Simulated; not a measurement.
# Se2Cu3I2O6, PBE +U: a self-consistent calculation at fixed positions

Program: an electronic-structure code (development build), plane waves with its own PAW datasets. The cell is a known structure type with other elements put in, then strained and with its atoms displaced. It was generated, and needn't be a real material.

## Input

Lengths are in Å, energies in eV and positions fractional. Keys for the starting density, mixing and convergence are left out.

```yaml
crystal:
  lattice:
    - [4.560817, 3.138517, 0.021978]
    - [4.600436, -3.195451, 0.003393]
    - [2.669319, -0.037981, -7.295501]
  atoms:
    - { symbol: Se, position: [0.81008, 0.837728, 0.736081] }
    - { symbol: Se, position: [0.140791, 0.141331, 0.269014] }
    - { symbol: Cu, position: [0.016529, 0.993272, 0.9987], spin: 1.0 }
    - { symbol: Cu, position: [0.447286, 0.430059, 0.814852], spin: 1.0 }
    - { symbol: Cu, position: [0.55369, 0.563271, 0.17813], spin: 1.0 }
    - { symbol: I, position: [0.268034, 0.287407, 0.637188] }
    - { symbol: I, position: [0.709922, 0.72207, 0.358938] }
    - { symbol: O, position: [0.737422, 0.09427, 0.865068] }
    - { symbol: O, position: [0.869126, 0.283809, 0.13876] }
    - { symbol: O, position: [0.269682, 0.887674, 0.16018] }
    - { symbol: O, position: [0.105843, 0.734999, 0.841357] }
    - { symbol: O, position: [0.360918, 0.334772, 0.147803] }
    - { symbol: O, position: [0.643412, 0.651389, 0.859959] }
kpoints:
  mp_grid: { grid: [4, 4, 3], shift: [0.0, 0.0, 0.0] }
magnetization:
  spin_polarized: true
scf:
  occupations: { method: fermi_dirac }
hamiltonian:
  pseudopotentials: { kind: paw }
  xc: pbe
  hubbard:
    sites: [{ species: Cu, l: d, u_eff: 2.47 }]
    projectors: all-electron-ortho-atomic
basis:
  ecutwfc: 420
```

## Result

- Free energy: -49232.7201 eV per cell, -3787.1323 eV per atom (its zero depends on the PAW datasets)
- Energy extrapolated to zero smearing: -49232.6759 eV per cell
- Valence electrons: 159
- k-points at the start of the run: 26
- Spin: collinear
- Total spin moment of the cell: about -0.7 μB

Electrons near each atom are the smooth valence density's integral over a sphere (radii in Å: Se 1.40, Cu 1.40, I 1.40, O 0.95). The spheres may overlap, only waves up to 11 Å⁻¹ are summed, and the values aren't ionic charges. The spin moments are the program's own, from other spheres that don't overlap.

| Atom | Electrons | Spin moment, μB |
|---|---|---|
| Se 1 | 16.46 | 0.00 |
| Se 2 | 16.07 | 0.00 |
| Cu 3 | 18.89 | 0.37 |
| Cu 4 | 18.69 | -0.34 |
| Cu 5 | 18.99 | -0.40 |
| I 6 | 15.15 | -0.04 |
| I 7 | 15.18 | -0.05 |
| O 8 | 5.67 | -0.01 |
| O 9 | 5.66 | -0.03 |
| O 10 | 5.81 | -0.02 |
| O 11 | 5.64 | -0.02 |
| O 12 | 5.63 | -0.03 |
| O 13 | 5.89 | -0.01 |

Long-wave Fourier components of the smooth valence density, as its integral over the cell times exp(-iG·r), in electrons:

| h k l | d, Å | Re | Im |
|---|---|---|---|
| 0 0 1 | 7.303 | 30.9 | -0.01 |
| 0 1 0 | 5.126 | -3.22 | 1.54 |
| 1 0 0 | 5.079 | -6.81 | 0.81 |
| 0 1 1 | 4.677 | 7.42 | -1.20 |
| 1 0 1 | 4.616 | 3.89 | -0.23 |
| 1 1 1 | 4.428 | -9.37 | -5.33 |
| 1 1 0 | 4.306 | 14.2 | -3.45 |
| 0 1 -1 | 3.837 | 5.34 | 1.96 |
| 1 0 -1 | 3.832 | 6.05 | 1.57 |
| 0 0 2 | 3.651 | -39.9 | 0.17 |
| 1 1 2 | 3.419 | 1.59 | 0.36 |
| 0 1 2 | 3.317 | 1.58 | 1.59 |
| 1 0 2 | 3.286 | 3.55 | -0.26 |
| 1 1 -1 | 3.255 | 91.7 | 4.48 |

This state isn't known to be the ground state.
